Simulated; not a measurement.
# Ni4La2, PBE: a self-consistent calculation at fixed positions

Program: an electronic-structure code (development build), plane waves with its own PAW datasets. The cell is a known structure type with other elements put in, at an estimated volume. It was generated, and needn't be a real material.

## Input

Lengths are in Å, energies in eV and positions fractional. Keys for the starting density, mixing and convergence are left out.

```yaml
crystal:
  lattice:
    - [0.0, 3.666032, 3.666032]
    - [3.666032, 0.0, 3.666032]
    - [3.666032, 3.666032, 0.0]
  atoms:
    - { symbol: Ni, position: [0.625, 0.625, 0.625] }
    - { symbol: Ni, position: [0.125, 0.625, 0.625] }
    - { symbol: Ni, position: [0.625, 0.625, 0.125] }
    - { symbol: Ni, position: [0.625, 0.125, 0.625] }
    - { symbol: La, position: [0.0, 0.0, 0.0] }
    - { symbol: La, position: [0.25, 0.25, 0.25] }
kpoints:
  mp_grid: { grid: [4, 4, 4], shift: [0.0, 0.0, 0.0] }
magnetization:
  spin_polarized: false
scf:
  occupations: { method: fermi_dirac }
  lower_state_search: "off"
hamiltonian:
  pseudopotentials: { kind: paw }
  xc: pbe
basis:
  ecutwfc: 420
```

## Result

- Free energy: -35861.0201 eV per cell, -5976.8367 eV per atom (its zero depends on the PAW datasets)
- Energy extrapolated to zero smearing: -35860.9621 eV per cell
- Valence electrons: 94
- k-points at the start of the run: 8
- Spin: not polarised

Electrons near each atom are the smooth valence density's integral over a sphere (radii in Å: Ni 1.38, La 1.40). The spheres may overlap, only waves up to 11 Å⁻¹ are summed, and the values aren't ionic charges.

| Atom | Electrons |
|---|---|
| Ni 1 | 17.69 |
| Ni 2 | 17.69 |
| Ni 3 | 17.69 |
| Ni 4 | 17.69 |
| La 5 | 8.49 |
| La 6 | 8.49 |

Long-wave Fourier components of the smooth valence density, as its integral over the cell times exp(-iG·r), in electrons:

| h k l | d, Å | Re | Im |
|---|---|---|---|
| 0 1 0 | 4.233 | -15.6 | 15.6 |
| 1 0 0 | 4.233 | -15.6 | 15.6 |
| 0 0 1 | 4.233 | -15.6 | 15.6 |
| 1 1 1 | 4.233 | -15.6 | -15.6 |
| 0 1 -1 | 2.592 | 5.94 | 0.00 |
| 1 0 -1 | 2.592 | 5.94 | 0.00 |
| 1 2 1 | 2.592 | 5.94 | 0.00 |
| 1 -1 0 | 2.592 | 5.94 | 0.00 |
| 2 1 1 | 2.592 | 5.94 | 0.00 |
| 1 1 2 | 2.592 | 5.94 | 0.00 |
| 0 2 1 | 2.211 | 18.0 | 18.0 |
| 2 0 1 | 2.211 | 18.0 | 18.0 |
| 1 1 -1 | 2.211 | 18.0 | -18.0 |
| 1 2 0 | 2.211 | 18.0 | 18.0 |

This state isn't known to be the ground state.
